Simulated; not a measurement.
# Ba2CuWO6, revPBE: a self-consistent calculation at fixed positions

Program: an electronic-structure code (development build), plane waves with its own PAW datasets. The cell is strained, with displaced atoms. It was generated, and needn't be a real material.

## Input

Lengths are in Å, energies in eV and positions fractional. Keys for the starting density, mixing and convergence are left out.

```yaml
crystal:
  lattice:
    - [0.022306, 5.639366, 0.037381]
    - [5.466748, 0.022306, -0.005319]
    - [2.748655, 2.801826, -4.250265]
  atoms:
    - { symbol: Ba, position: [0.762393, 0.253158, 0.492795] }
    - { symbol: Ba, position: [0.250966, 0.757357, 0.498413] }
    - { symbol: Cu, position: [0.003098, 0.994562, 0.998572] }
    - { symbol: W, position: [0.504083, 0.497478, 0.996112] }
    - { symbol: O, position: [0.243176, 0.279217, 0.999623] }
    - { symbol: O, position: [0.274052, 0.762795, 0.001129] }
    - { symbol: O, position: [0.756459, 0.72495, 0.008212] }
    - { symbol: O, position: [0.723835, 0.236823, 0.996166] }
    - { symbol: O, position: [0.283964, 0.275758, 0.439464] }
    - { symbol: O, position: [0.722506, 0.726199, 0.557464] }
kpoints:
  mp_grid: { grid: [4, 4, 4], shift: [0.0, 0.0, 0.0] }
magnetization:
  spin_polarized: false
scf:
  occupations: { method: fermi_dirac }
  lower_state_search: "off"
hamiltonian:
  pseudopotentials: { kind: paw }
  xc: revpbe
basis:
  ecutwfc: 420
```

## Result

- Free energy: -32354.4992 eV per cell, -3235.4499 eV per atom (its zero depends on the PAW datasets)
- Energy extrapolated to zero smearing: -32354.4409 eV per cell
- Valence electrons: 89
- k-points at the start of the run: 36
- Spin: not polarised

Electrons near each atom are the smooth valence density's integral over a sphere (radii in Å: Ba 1.40, Cu 1.40, W 1.40, O 0.95). The spheres may overlap, only waves up to 11 Å⁻¹ are summed, and the values aren't ionic charges.

| Atom | Electrons |
|---|---|
| Ba 1 | 7.44 |
| Ba 2 | 7.43 |
| Cu 3 | 18.69 |
| W 4 | 13.79 |
| O 5 | 5.76 |
| O 6 | 5.74 |
| O 7 | 5.74 |
| O 8 | 5.77 |
| O 9 | 5.77 |
| O 10 | 5.78 |

Long-wave Fourier components of the smooth valence density, as its integral over the cell times exp(-iG·r), in electrons:

| h k l | d, Å | Re | Im |
|---|---|---|---|
| 1 0 0 | 4.734 | 3.59 | -0.06 |
| 1 0 1 | 4.676 | 3.24 | -0.18 |
| 0 1 1 | 4.607 | 3.36 | 0.41 |
| 0 1 0 | 4.599 | 4.07 | 0.46 |
| 0 0 1 | 4.266 | 25.9 | -0.20 |
| 1 1 1 | 3.941 | 24.8 | 1.37 |
| 1 -1 0 | 3.909 | 24.8 | -1.21 |
| 1 1 0 | 2.906 | 19.0 | 0.05 |
| 1 -1 -1 | 2.898 | 19.2 | -1.03 |
| 1 1 2 | 2.883 | 18.9 | 1.42 |
| 1 -1 1 | 2.867 | 18.7 | -0.81 |
| 2 0 1 | 2.819 | 18.7 | -1.20 |
| 0 2 1 | 2.733 | 18.1 | 1.53 |
| 1 0 -1 | 2.553 | 10.5 | -0.19 |

This state isn't known to be the ground state.
